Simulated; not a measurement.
# Sn2Cd2Se8Li4, r2SCAN: a self-consistent calculation at fixed positions

Program: an electronic-structure code (development build), plane waves with its own PAW datasets. The cell is a known structure type with other elements put in, at an estimated volume, with no exact symmetry. It was generated, and needn't be a real material.

## Input

Lengths are in Å, energies in eV and positions fractional. Keys for the starting density, mixing and convergence are left out.

```yaml
crystal:
  lattice:
    - [8.17707458, -0.27554201, -0.03785722]
    - [-0.24135392, 7.4886139, 0.02595725]
    - [-0.03087599, 0.02417009, 6.9015869]
  atoms:
    - { symbol: Sn, position: [0.47885, 0.169815, 0.818573] }
    - { symbol: Sn, position: [0.022686, 0.825461, 0.328501] }
    - { symbol: Cd, position: [0.489931, 0.838696, 0.299958] }
    - { symbol: Cd, position: [0.015464, 0.176194, 0.801949] }
    - { symbol: Se, position: [0.485622, 0.1902, 0.172647] }
    - { symbol: Se, position: [0.012585, 0.836756, 0.661806] }
    - { symbol: Se, position: [0.519821, 0.853371, 0.699865] }
    - { symbol: Se, position: [0.043888, 0.184084, 0.234069] }
    - { symbol: Se, position: [0.240332, 0.326191, 0.677936] }
    - { symbol: Se, position: [0.221512, 0.655917, 0.163295] }
    - { symbol: Se, position: [0.723047, 0.363438, 0.700402] }
    - { symbol: Se, position: [0.763822, 0.691597, 0.182878] }
    - { symbol: Li, position: [0.297149, 0.360159, 0.32867] }
    - { symbol: Li, position: [0.259821, 0.694663, 0.797984] }
    - { symbol: Li, position: [0.736665, 0.357692, 0.298559] }
    - { symbol: Li, position: [0.767622, 0.678845, 0.811749] }
kpoints:
  mp_grid: { grid: [3, 3, 3], shift: [0.5, 0.0, 0.0] }
magnetization:
  spin_polarized: false
scf:
  occupations: { method: fermi_dirac }
  lower_state_search: "off"
hamiltonian:
  pseudopotentials: { kind: paw }
  xc: r2scan
basis:
  ecutwfc: 500
```

## Result

- Free energy: -73271.7063 eV per cell, -4579.4816 eV per atom (its zero depends on the PAW datasets)
- Energy extrapolated to zero smearing: -73271.7062 eV per cell
- Valence electrons: 208
- k-points at the start of the run: 14
- Spin: not polarised

Electrons near each atom are the smooth valence density's integral over a sphere (radii in Å: Sn 1.40, Cd 1.40, Se 1.40, Li 1.40). The spheres may overlap, only waves up to 11 Å⁻¹ are summed, and the values aren't ionic charges.

| Atom | Electrons |
|---|---|
| Sn 1 | 12.32 |
| Sn 2 | 12.42 |
| Cd 3 | 18.62 |
| Cd 4 | 18.77 |
| Se 5 | 15.17 |
| Se 6 | 15.27 |
| Se 7 | 15.08 |
| Se 8 | 14.96 |
| Se 9 | 15.30 |
| Se 10 | 15.16 |
| Se 11 | 15.05 |
| Se 12 | 15.12 |
| Li 13 | 2.96 |
| Li 14 | 2.73 |
| Li 15 | 2.58 |
| Li 16 | 2.79 |

Long-wave Fourier components of the smooth valence density, as its integral over the cell times exp(-iG·r), in electrons:

| h k l | d, Å | Re | Im |
|---|---|---|---|
| 1 0 0 | 8.164 | 1.05 | -11.1 |
| 0 1 0 | 7.476 | 22.4 | -1.13 |
| 0 0 1 | 6.901 | -1.96 | 0.39 |
| 1 -1 0 | 5.704 | 6.32 | -0.91 |
| 1 1 0 | 5.341 | -11.7 | -8.26 |
| 1 0 -1 | 5.293 | -0.30 | -6.30 |
| 1 0 1 | 5.248 | -9.17 | 6.34 |
| 0 1 1 | 5.088 | 32.3 | -11.6 |
| 0 1 -1 | 5.055 | -40.1 | -13.1 |
| 1 -1 -1 | 4.421 | -3.90 | -6.53 |
| 1 -1 1 | 4.373 | -3.42 | 4.70 |
| 1 1 -1 | 4.226 | -8.10 | -3.12 |
| 1 1 1 | 4.222 | 1.04 | 8.92 |
| 2 0 0 | 4.082 | 41.1 | -17.4 |

This state isn't known to be the ground state.
